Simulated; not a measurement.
# Gd2Cu2, PBE +U: a self-consistent calculation at fixed positions

Program: an electronic-structure code (development build), plane waves with its own PAW datasets. The cell matches entry 2310294 of the Crystallography Open Database, at 0.996 times its volume per atom.

## Input

Lengths are in Å, energies in eV and positions fractional. Keys for the starting density, mixing and convergence are left out.

```yaml
crystal:
  lattice:
    - [3.49769197, 3.49769197, 0.0]
    - [3.49769197, -3.49769197, 0.0]
    - [0.0, 0.0, 3.49769197]
  atoms:
    - { symbol: Gd, position: [0.0, 0.5, 0.5], spin: 7.0 }
    - { symbol: Gd, position: [0.5, 0.0, 0.5], spin: -7.0 }
    - { symbol: Cu, position: [0.0, 0.0, 0.0], spin: 1.0 }
    - { symbol: Cu, position: [0.5, 0.5, 0.0], spin: -1.0 }
kpoints:
  mp_grid: { grid: [4, 4, 5], shift: [0.5, 0.5, 0.5] }
magnetization:
  spin_polarized: true
scf:
  occupations: { method: fermi_dirac, width: 0.0262 }
hamiltonian:
  pseudopotentials: { kind: paw }
  xc: pbe
  hubbard:
    projectors: all-electron-ortho-atomic
    sites:
      - { species: Cu, l: d, u_eff: 1.0 }
      - { species: Gd, l: f, u_eff: 5.8 }
basis:
  ecutwfc: 420
```

## Result

- Free energy: -31915.0146 eV per cell, -7978.7537 eV per atom (its zero depends on the PAW datasets)
- Energy extrapolated to zero smearing: -31915.0100 eV per cell
- Valence electrons: 74
- k-points at the start of the run: 12
- Spin: collinear
- Total spin moment of the cell: about 0.0 μB

Electrons near each atom are the smooth valence density's integral over a sphere (radii in Å: Gd 1.40, Cu 1.40). The spheres may overlap, only waves up to 11 Å⁻¹ are summed, and the values aren't ionic charges. The spin moments are the program's own, from other spheres that don't overlap.

| Atom | Electrons | Spin moment, μB |
|---|---|---|
| Gd 1 | 15.64 | 7.18 |
| Gd 2 | 15.64 | -7.18 |
| Cu 3 | 18.45 | 0.00 |
| Cu 4 | 18.45 | 0.00 |

Long-wave Fourier components of the smooth valence density, as its integral over the cell times exp(-iG·r), in electrons:

| h k l | d, Å | Re | Im |
|---|---|---|---|
| 0 0 1 | 3.498 | 7.77 | 0.00 |
| 1 1 0 | 3.498 | 7.76 | 0.00 |
| 1 -1 0 | 3.498 | 7.76 | 0.00 |
| 0 2 0 | 2.473 | 43.4 | 0.00 |
| 1 1 1 | 2.473 | 43.4 | 0.00 |
| 1 1 -1 | 2.473 | 43.4 | 0.00 |
| 1 -1 1 | 2.473 | 43.4 | 0.00 |
| 1 -1 -1 | 2.473 | 43.4 | 0.00 |
| 2 0 0 | 2.473 | 43.4 | 0.00 |
| 0 2 1 | 2.019 | 9.44 | 0.00 |
| 0 2 -1 | 2.019 | 9.44 | 0.00 |
| 2 0 1 | 2.019 | 9.44 | 0.00 |
| 2 0 -1 | 2.019 | 9.44 | 0.00 |
| 0 0 2 | 1.749 | 30.4 | 0.00 |

This state isn't known to be the ground state.
